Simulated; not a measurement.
# HoSi2Pt2, r2SCAN: a self-consistent calculation at fixed positions

Program: an electronic-structure code (development build), plane waves with its own PAW datasets. The cell is strained, with displaced atoms. It was generated, and needn't be a real material.

## Input

Lengths are in Å, energies in eV and positions fractional. Keys for the starting density, mixing and convergence are left out.

```yaml
crystal:
  lattice:
    - [0.062407, 4.179897, 0.005597]
    - [4.075198, 0.062407, -0.009603]
    - [2.080185, 2.114518, -4.882105]
  atoms:
    - { symbol: Ho, position: [0.00321, 0.039594, 0.01057] }
    - { symbol: Si, position: [0.390242, 0.379864, 0.247568] }
    - { symbol: Si, position: [0.622634, 0.634748, 0.71899] }
    - { symbol: Pt, position: [0.751855, 0.256525, 0.542619] }
    - { symbol: Pt, position: [0.256037, 0.748004, 0.517544] }
kpoints:
  mp_grid: { grid: [5, 5, 4], shift: [0.5, 0.0, 0.5] }
magnetization:
  spin_polarized: false
scf:
  occupations: { method: cold, width: 0.0645 }
  lower_state_search: standard
hamiltonian:
  pseudopotentials: { kind: paw }
  xc: r2scan
basis:
  ecutwfc: 500
```

## Result

- Free energy: -37683.4463 eV per cell, -7536.6893 eV per atom (its zero depends on the PAW datasets)
- Energy extrapolated to zero smearing: -37683.4424 eV per cell
- Valence electrons: 65
- k-points at the start of the run: 50
- Spin: not polarised

Electrons near each atom are the smooth valence density's integral over a sphere (radii in Å: Ho 1.40, Si 1.40, Pt 1.40). The spheres may overlap, only waves up to 11 Å⁻¹ are summed, and the values aren't ionic charges.

| Atom | Electrons |
|---|---|
| Ho 1 | 18.92 |
| Si 2 | 3.70 |
| Si 3 | 4.69 |
| Pt 4 | 17.53 |
| Pt 5 | 17.49 |

Long-wave Fourier components of the smooth valence density, as its integral over the cell times exp(-iG·r), in electrons:

| h k l | d, Å | Re | Im |
|---|---|---|---|
| 0 0 1 | 4.880 | -12.0 | 4.37 |
| 1 0 0 | 3.845 | 12.5 | -0.19 |
| 1 0 1 | 3.837 | 11.7 | -1.13 |
| 0 1 1 | 3.766 | 15.1 | -5.53 |
| 0 1 0 | 3.753 | 11.8 | -3.73 |
| 1 1 1 | 2.962 | -6.21 | 0.55 |
| 1 -1 0 | 2.874 | -6.32 | 3.22 |
| 1 0 -1 | 2.571 | 14.6 | 0.72 |
| 1 0 2 | 2.563 | 15.3 | -2.69 |
| 0 1 2 | 2.548 | 8.89 | -2.98 |
| 0 1 -1 | 2.536 | 11.6 | -2.46 |
| 1 1 2 | 2.534 | 27.0 | -12.0 |
| 1 1 0 | 2.530 | 29.6 | -3.93 |
| 1 -1 -1 | 2.482 | 28.4 | 6.51 |

This state isn't known to be the ground state.
